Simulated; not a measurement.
# Pd4Ga4, a composed functional: a self-consistent calculation at fixed positions

Program: an electronic-structure code (development build), plane waves with its own PAW datasets. The cell is a known structure type with other elements put in, then strained and with its atoms displaced. It was generated, and needn't be a real material.

## Input

Lengths are in Å, energies in eV and positions fractional. Keys for the starting density, mixing and convergence are left out.

```yaml
crystal:
  lattice:
    - [6.16507, 0.006851, -0.010476]
    - [0.006712, 6.018817, 0.00876]
    - [-0.005602, 0.004782, 3.321398]
  atoms:
    - { symbol: Pd, position: [0.172103, 0.997771, 0.280384] }
    - { symbol: Pd, position: [0.824102, 0.007247, 0.745309] }
    - { symbol: Pd, position: [0.692297, 0.490845, 0.749156] }
    - { symbol: Pd, position: [0.313495, 0.511949, 0.276102] }
    - { symbol: Ga, position: [0.584982, 0.215171, 0.245449] }
    - { symbol: Ga, position: [0.423079, 0.828144, 0.741] }
    - { symbol: Ga, position: [0.099305, 0.319999, 0.739058] }
    - { symbol: Ga, position: [0.922389, 0.706932, 0.255051] }
kpoints:
  mp_grid: { grid: [3, 3, 5], shift: [0.0, 0.0, 0.5] }
magnetization:
  spin_polarized: false
scf:
  occupations: { method: fermi_dirac }
  lower_state_search: "off"
hamiltonian:
  pseudopotentials: { kind: paw }
  xc:
    exchange: { pbe: { weight: 1.0, kappa: 0.998, mu: 0.1669 } }
    correlation: lda
basis:
  ecutwfc: 420
```

## Result

- Free energy: -43124.0505 eV per cell, -5390.5063 eV per atom (its zero depends on the PAW datasets)
- Energy extrapolated to zero smearing: -43123.9967 eV per cell
- Valence electrons: 124
- k-points at the start of the run: 23
- Spin: not polarised

Electrons near each atom are the smooth valence density's integral over a sphere (radii in Å: Pd 1.40, Ga 1.40). The spheres may overlap, only waves up to 11 Å⁻¹ are summed, and the values aren't ionic charges.

| Atom | Electrons |
|---|---|
| Pd 1 | 17.62 |
| Pd 2 | 17.60 |
| Pd 3 | 17.60 |
| Pd 4 | 17.61 |
| Ga 5 | 12.34 |
| Ga 6 | 12.21 |
| Ga 7 | 12.33 |
| Ga 8 | 12.37 |

Long-wave Fourier components of the smooth valence density, as the integral over the cell of the density times exp(-iG·r), in electrons:

| h k l | d, Å | Re | Im |
|---|---|---|---|
| 1 0 0 | 6.165 | 2.24 | -0.44 |
| 0 1 0 | 6.019 | 0.00 | -0.64 |
| 1 1 0 | 4.311 | 13.1 | 1.66 |
| 1 -1 0 | 4.302 | 9.58 | -1.46 |
| 0 0 1 | 3.321 | -6.14 | 0.37 |
| 2 0 0 | 3.083 | -13.3 | -1.32 |
| 0 2 0 | 3.009 | 19.7 | 4.97 |
| 1 0 -1 | 2.928 | 22.2 | 4.60 |
| 1 0 1 | 2.920 | -24.0 | 3.20 |
| 0 1 1 | 2.912 | 1.83 | 0.32 |
| 0 1 -1 | 2.904 | -2.69 | -1.45 |
| 2 1 0 | 2.746 | -24.5 | 4.99 |
| 2 -1 0 | 2.741 | 32.3 | -0.14 |
| 1 2 0 | 2.707 | 11.5 | -3.58 |

This state isn't known to be the ground state.
